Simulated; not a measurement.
# IrSn2, PBE: a self-consistent calculation at fixed positions

Program: an electronic-structure code (development build), plane waves with its own PAW datasets. The cell matches entry 9009019 of the Crystallography Open Database, at 1.011 times its volume per atom.

## Input

Lengths are in Å, energies in eV and positions fractional. Keys for the starting density, mixing and convergence are left out.

```yaml
crystal:
  lattice:
    - [0.0, 3.180167, 3.180167]
    - [3.180167, 0.0, 3.180167]
    - [3.180167, 3.180167, 0.0]
  atoms:
    - { symbol: Ir, position: [0.0, 0.0, 0.0] }
    - { symbol: Sn, position: [0.25, 0.25, 0.25] }
    - { symbol: Sn, position: [0.75, 0.75, 0.75] }
kpoints:
  mp_grid: { grid: [5, 5, 5], shift: [0.0, 0.0, 0.0] }
magnetization:
  spin_polarized: false
scf:
  occupations: { method: fermi_dirac }
  lower_state_search: "off"
hamiltonian:
  pseudopotentials: { kind: paw }
  xc: pbe
basis:
  ecutwfc: 420
```

## Result

- Free energy: -23984.5149 eV per cell, -7994.8383 eV per atom (its zero depends on the PAW datasets)
- Energy extrapolated to zero smearing: -23984.4965 eV per cell
- Valence electrons: 45
- k-points at the start of the run: 10
- Spin: not polarised

Electrons near each atom are the smooth valence density's integral over a sphere (radii in Å: Ir 1.40, Sn 1.40). The spheres may overlap, only waves up to 11 Å⁻¹ are summed, and the values aren't ionic charges.

| Atom | Electrons |
|---|---|
| Ir 1 | 16.14 |
| Sn 2 | 12.35 |
| Sn 3 | 12.35 |

Long-wave Fourier components of the smooth valence density, as its integral over the cell times exp(-iG·r), in electrons:

| h k l | d, Å | Re | Im |
|---|---|---|---|
| 0 0 1 | 3.672 | 11.9 | 0.00 |
| 0 1 0 | 3.672 | 11.9 | 0.00 |
| 1 0 0 | 3.672 | 11.9 | 0.00 |
| 1 1 1 | 3.672 | 11.9 | 0.00 |
| 0 1 1 | 3.180 | -6.52 | 0.00 |
| 1 0 1 | 3.180 | -6.52 | 0.00 |
| 1 1 0 | 3.180 | -6.52 | 0.00 |
| 0 1 -1 | 2.249 | 19.0 | 0.00 |
| 1 0 -1 | 2.249 | 19.0 | 0.00 |
| 1 1 2 | 2.249 | 19.0 | 0.00 |
| 1 -1 0 | 2.249 | 19.0 | 0.00 |
| 1 2 1 | 2.249 | 19.0 | 0.00 |
| 2 1 1 | 2.249 | 19.0 | 0.00 |
| 0 1 2 | 1.918 | 5.16 | 0.00 |

This state isn't known to be the ground state.
